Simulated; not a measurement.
# O, PBE: a self-consistent calculation at fixed positions

Program: an electronic-structure code (development build), plane waves with its own PAW datasets. The system is an isolated atom, molecule or cluster in a periodic box.

## Input

Lengths are in Å, energies in eV and positions fractional. Keys for the starting density, mixing and convergence are left out.

```yaml
crystal:
  lattice:
    - [11.985314, 0.0, 0.0]
    - [0.0, 8.843913, 0.0]
    - [0.0, 0.0, 9.373094]
  atoms:
    - { symbol: O, position: [0.857019, 0.216274, 0.510048] }
kpoints:
  mp_grid: { grid: [1, 1, 1], shift: [0.0, 0.0, 0.0] }
magnetization:
  spin_polarized: false
scf:
  occupations: { method: fermi_dirac }
  lower_state_search: "off"
hamiltonian:
  pseudopotentials: { kind: paw }
  xc: pbe
basis:
  ecutwfc: 420
```

## Result

- Free energy: -560.3393 eV per cell, -560.3393 eV per atom (its zero depends on the PAW datasets)
- Energy extrapolated to zero smearing: -560.1484 eV per cell
- Valence electrons: 6
- k-points at the start of the run: 1
- Spin: not polarised

Electrons near each atom are the smooth valence density's integral over a sphere (radii in Å: O 0.95). The spheres may overlap, only waves up to 11 Å⁻¹ are summed, and the values aren't ionic charges.

| Atom | Electrons |
|---|---|
| O 1 | 5.00 |

Long-wave Fourier components of the smooth valence density, as its integral over the cell times exp(-iG·r), in electrons:

| h k l | d, Å | Re | Im |
|---|---|---|---|
| 1 0 0 | 11.985 | 3.65 | 4.58 |
| 0 0 1 | 9.373 | -5.75 | 0.36 |
| 0 1 0 | 8.844 | 1.21 | -5.60 |
| 1 0 1 | 7.383 | -3.77 | -4.17 |
| 1 0 -1 | 7.383 | -3.22 | -4.61 |
| 1 1 0 | 7.116 | 5.01 | -2.49 |
| 1 -1 0 | 7.116 | -3.55 | 4.33 |
| 0 1 1 | 6.433 | -0.82 | 5.45 |
| 0 1 -1 | 6.433 | -1.50 | 5.30 |
| 2 0 0 | 5.993 | -1.22 | 5.30 |
| 1 1 1 | 5.668 | -4.66 | 2.69 |
| 1 1 -1 | 5.668 | -4.96 | 2.08 |
| 1 -1 1 | 5.668 | 3.14 | -4.37 |
| 1 -1 -1 | 5.668 | 3.67 | -3.94 |

This state isn't known to be the ground state.
